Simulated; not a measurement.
# Mo, a composed functional: a self-consistent calculation at fixed positions

Program: an electronic-structure code (development build), plane waves with its own PAW datasets. The cell is a known structure type with other elements put in, at an estimated volume. It was generated, and needn't be a real material.

## Input

Lengths are in Å, energies in eV and positions fractional. Keys for the starting density, mixing and convergence are left out.

```yaml
crystal:
  lattice:
    - [-1.628534, 1.628534, 1.628534]
    - [1.628534, -1.628534, 1.628534]
    - [1.628534, 1.628534, -1.628534]
  atoms:
    - { symbol: Mo, position: [0.0, 0.0, 0.0] }
kpoints:
  mp_grid: { grid: [8, 8, 8], shift: [0.5, 0.5, 0.5] }
magnetization:
  spin_polarized: false
scf:
  occupations: { method: fermi_dirac }
  lower_state_search: "off"
hamiltonian:
  pseudopotentials: { kind: paw }
  xc: { exchange: pbe, correlation: pbe }
basis:
  ecutwfc: 420
```

## Result

- Free energy: -4955.9357 eV per cell, -4955.9357 eV per atom (its zero depends on the PAW datasets)
- Energy extrapolated to zero smearing: -4955.9203 eV per cell
- Valence electrons: 14
- k-points at the start of the run: 26
- Spin: not polarised

Electrons near each atom are the smooth valence density's integral over a sphere (radii in Å: Mo 1.40). The spheres may overlap, only waves up to 11 Å⁻¹ are summed, and the values aren't ionic charges.

| Atom | Electrons |
|---|---|
| Mo 1 | 12.61 |

Long-wave Fourier components of the smooth valence density, as its integral over the cell times exp(-iG·r), in electrons:

| h k l | d, Å | Re | Im |
|---|---|---|---|
| 0 1 -1 | 2.303 | 5.45 | 0.00 |
| 1 0 0 | 2.303 | 5.45 | 0.00 |
| 0 0 1 | 2.303 | 5.45 | 0.00 |
| 0 1 0 | 2.303 | 5.45 | 0.00 |
| 1 0 -1 | 2.303 | 5.45 | 0.00 |
| 1 -1 0 | 2.303 | 5.45 | 0.00 |
| 1 1 -1 | 1.629 | 2.74 | 0.00 |
| 1 -1 1 | 1.629 | 2.74 | 0.00 |
| 1 -1 -1 | 1.629 | 2.74 | 0.00 |
| 1 1 0 | 1.330 | 1.49 | 0.00 |
| 0 1 1 | 1.330 | 1.49 | 0.00 |
| 0 1 -2 | 1.330 | 1.49 | 0.00 |
| 0 2 -1 | 1.330 | 1.49 | 0.00 |
| 1 0 1 | 1.330 | 1.49 | 0.00 |

This state isn't known to be the ground state.
